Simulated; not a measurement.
# Cl8Tl2PdHg2, PBE: a self-consistent calculation at fixed positions

Program: an electronic-structure code (development build), plane waves with its own PAW datasets. The cell is strained, with displaced atoms. It was generated, and needn't be a real material.

## Input

Lengths are in Å, energies in eV and positions fractional. Keys for the starting density, mixing and convergence are left out.

```yaml
crystal:
  lattice:
    - [5.630239, 3.334024, 0.009671]
    - [5.664041, -3.391088, -0.004283]
    - [3.203924, -0.035297, -9.179967]
  atoms:
    - { symbol: Cl, position: [0.921326, 0.934732, 0.677825] }
    - { symbol: Cl, position: [0.090603, 0.088898, 0.314341] }
    - { symbol: Tl, position: [0.389863, 0.403013, 0.833294] }
    - { symbol: Tl, position: [0.57994, 0.612142, 0.159453] }
    - { symbol: Pd, position: [0.984369, 0.995478, 0.001207] }
    - { symbol: Cl, position: [0.356084, 0.337784, 0.491138] }
    - { symbol: Cl, position: [0.645824, 0.649374, 0.502227] }
    - { symbol: Hg, position: [0.117623, 0.145127, 0.589398] }
    - { symbol: Hg, position: [0.87433, 0.871155, 0.402683] }
    - { symbol: Cl, position: [0.890302, 0.383972, 0.867982] }
    - { symbol: Cl, position: [0.624306, 0.119372, 0.13555] }
    - { symbol: Cl, position: [0.102771, 0.617346, 0.132763] }
    - { symbol: Cl, position: [0.384309, 0.892772, 0.878476] }
kpoints:
  mp_grid: { grid: [3, 3, 2], shift: [0.5, 0.0, 0.0] }
magnetization:
  spin_polarized: false
scf:
  occupations: { method: fermi_dirac }
  lower_state_search: "off"
hamiltonian:
  pseudopotentials: { kind: paw }
  xc: pbe
basis:
  ecutwfc: 420
```

## Result

- Free energy: -66133.0473 eV per cell, -5087.1575 eV per atom (its zero depends on the PAW datasets)
- Energy extrapolated to zero smearing: -66133.0469 eV per cell
- Valence electrons: 140
- k-points at the start of the run: 10
- Spin: not polarised

Electrons near each atom are the smooth valence density's integral over a sphere (radii in Å: Cl 1.28, Tl 1.40, Pd 1.40, Hg 1.40). The spheres may overlap, only waves up to 11 Å⁻¹ are summed, and the values aren't ionic charges.

| Atom | Electrons |
|---|---|
| Cl 1 | 6.34 |
| Cl 2 | 6.23 |
| Tl 3 | 11.10 |
| Tl 4 | 11.12 |
| Pd 5 | 17.37 |
| Cl 6 | 6.23 |
| Cl 7 | 6.17 |
| Hg 8 | 18.71 |
| Hg 9 | 18.52 |
| Cl 10 | 6.19 |
| Cl 11 | 6.26 |
| Cl 12 | 6.22 |
| Cl 13 | 6.19 |

Long-wave Fourier components of the smooth valence density, as its integral over the cell times exp(-iG·r), in electrons:

| h k l | d, Å | Re | Im |
|---|---|---|---|
| 0 0 1 | 9.181 | -2.49 | -1.46 |
| 0 1 0 | 5.709 | 25.3 | -1.20 |
| 1 0 0 | 5.668 | 26.5 | 0.63 |
| 1 1 1 | 5.456 | 29.3 | 1.36 |
| 1 1 0 | 5.332 | 19.1 | 1.45 |
| 0 1 1 | 5.294 | 11.1 | 1.13 |
| 1 0 1 | 5.241 | 7.14 | 1.36 |
| 0 0 2 | 4.591 | 20.4 | 0.15 |
| 0 1 -1 | 4.499 | -26.9 | 4.22 |
| 1 0 -1 | 4.491 | -26.3 | 0.13 |
| 1 1 2 | 4.236 | -13.9 | -2.61 |
| 1 1 -1 | 4.067 | 8.06 | 2.39 |
| 0 1 2 | 3.940 | 9.96 | 0.59 |
| 1 0 2 | 3.910 | 11.5 | 1.37 |

This state isn't known to be the ground state.
